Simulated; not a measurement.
# Ca2Zn2SnSb, a composed functional: a self-consistent calculation at fixed positions

Program: an electronic-structure code (development build), plane waves with its own PAW datasets. The cell is a crystal's, with a point defect. It was generated, and needn't be a real material.

## Input

Lengths are in Å, energies in eV and positions fractional. Keys for the starting density, mixing and convergence are left out.

```yaml
crystal:
  lattice:
    - [4.812871, 0.001092, 0.034591]
    - [-2.40549, 3.948079, 0.001846]
    - [0.056684, 0.036219, 7.635231]
  atoms:
    - { symbol: Ca, position: [0.969805, 0.011536, 0.250136] }
    - { symbol: Ca, position: [0.954101, 0.961905, 0.749308] }
    - { symbol: Zn, position: [0.2761, 0.639788, 0.079321] }
    - { symbol: Zn, position: [0.595382, 0.204725, 0.546316] }
    - { symbol: Sn, position: [0.336176, 0.703602, 0.458797] }
    - { symbol: Sb, position: [0.651603, 0.332477, 0.952166] }
kpoints:
  mp_grid: { grid: [3, 3, 1], shift: [0, 0, 0] }
magnetization:
  spin_polarized: false
scf:
  occupations: { method: fermi_dirac, width: 0.0154 }
hamiltonian:
  pseudopotentials: { kind: paw }
  xc:
    exchange: pbe
    correlation: pbe
    exx: { coeff: 0.276, omega: 0.255 }
basis:
  ecutwfc: 420
```

## Result

The hybrid ran on the mesh above. Its free energy and density were then corrected to a 5×5×3 mesh, by adding the change that a PBE run showed between the two meshes.

- Free energy: -22792.4265 eV per cell, -3798.7377 eV per atom (its zero depends on the PAW datasets)
- Valence electrons: 73
- k-points at the start of the run: 5
- Spin: not polarised

Electrons near each atom are the smooth valence density's integral over a sphere (radii in Å: Ca 1.40, Zn 1.40, Sn 1.40, Sb 1.40). The spheres may overlap, only waves up to 11 Å⁻¹ are summed, and the values aren't ionic charges.

| Atom | Electrons |
|---|---|
| Ca 1 | 8.45 |
| Ca 2 | 8.44 |
| Zn 3 | 11.18 |
| Zn 4 | 11.57 |
| Sn 5 | 12.65 |
| Sb 6 | 13.20 |

Long-wave Fourier components of the smooth valence density, as its integral over the cell times exp(-iG·r), in electrons:

| h k l | d, Å | Re | Im |
|---|---|---|---|
| 0 0 1 | 7.634 | -0.24 | -1.38 |
| 1 0 0 | 4.110 | -7.84 | -0.62 |
| 1 -1 0 | 4.109 | -11.9 | 0.92 |
| 0 1 0 | 3.949 | 1.62 | -0.48 |
| 0 0 2 | 3.817 | 17.1 | -2.31 |
| 1 0 1 | 3.646 | -6.07 | 0.73 |
| 1 -1 1 | 3.630 | 14.5 | -2.52 |
| 1 -1 -1 | 3.607 | -7.41 | -5.32 |
| 1 0 -1 | 3.593 | 16.0 | 4.87 |
| 0 1 1 | 3.521 | -1.06 | 0.15 |
| 0 1 -1 | 3.494 | -18.6 | -4.94 |
| 1 0 2 | 2.822 | -29.0 | -3.07 |
| 1 -1 2 | 2.807 | -22.0 | -0.55 |
| 1 -1 -2 | 2.786 | -29.5 | -7.24 |

This state isn't known to be the ground state.
